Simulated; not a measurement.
# Ir2Se4, PBE: a self-consistent calculation at fixed positions

Program: an electronic-structure code (development build), plane waves with its own PAW datasets. The cell is a known structure type with other elements put in, then strained and with its atoms displaced. It was generated, and needn't be a real material.

## Input

Lengths are in Å, energies in eV and positions fractional. Keys for the starting density, mixing and convergence are left out.

```yaml
crystal:
  lattice:
    - [5.078903, -0.313113, 0.078079]
    - [-0.386746, 6.441938, -0.236091]
    - [0.058345, -0.142831, 3.684885]
  atoms:
    - { symbol: Ir, position: [0.002358, 0.971979, 0.026372] }
    - { symbol: Ir, position: [0.454494, 0.478113, 0.480932] }
    - { symbol: Se, position: [0.215478, 0.350019, 0.071698] }
    - { symbol: Se, position: [0.811587, 0.619167, 0.955426] }
    - { symbol: Se, position: [0.625319, 0.110894, 0.466792] }
    - { symbol: Se, position: [0.331329, 0.903122, 0.550611] }
kpoints:
  mp_grid: { grid: [4, 3, 5], shift: [0.0, 0.0, 0.0] }
magnetization:
  spin_polarized: false
scf:
  occupations: { method: fermi_dirac }
  lower_state_search: "off"
hamiltonian:
  pseudopotentials: { kind: paw }
  xc: pbe
basis:
  ecutwfc: 420
```

## Result

- Free energy: -45742.9347 eV per cell, -7623.8225 eV per atom (its zero depends on the PAW datasets)
- Energy extrapolated to zero smearing: -45742.8665 eV per cell
- Valence electrons: 98
- k-points at the start of the run: 31
- Spin: not polarised

Electrons near each atom are the smooth valence density's integral over a sphere (radii in Å: Ir 1.40, Se 1.40). The spheres may overlap, only waves up to 11 Å⁻¹ are summed, and the values aren't ionic charges.

| Atom | Electrons |
|---|---|
| Ir 1 | 16.01 |
| Ir 2 | 16.33 |
| Se 3 | 15.74 |
| Se 4 | 15.12 |
| Se 5 | 15.68 |
| Se 6 | 15.75 |

Long-wave Fourier components of the smooth valence density, as its integral over the cell times exp(-iG·r), in electrons:

| h k l | d, Å | Re | Im |
|---|---|---|---|
| 0 1 0 | 6.393 | 3.71 | -2.26 |
| 1 0 0 | 5.050 | -7.59 | -7.00 |
| 1 -1 0 | 4.215 | 14.0 | -7.42 |
| 1 1 0 | 3.751 | 0.44 | 6.60 |
| 0 0 1 | 3.676 | -0.85 | -4.02 |
| 0 1 -1 | 3.292 | -0.91 | 2.22 |
| 0 2 0 | 3.196 | 23.3 | 5.48 |
| 0 1 1 | 3.091 | -19.7 | 4.60 |
| 1 0 1 | 3.007 | 34.6 | 3.89 |
| 1 0 -1 | 2.938 | 40.4 | 4.55 |
| 1 -1 1 | 2.869 | 36.5 | -7.67 |
| 1 -2 0 | 2.860 | -39.4 | -2.18 |
| 1 -1 -1 | 2.681 | 20.3 | 3.22 |
| 1 1 -1 | 2.658 | -25.0 | -2.55 |

This state isn't known to be the ground state.
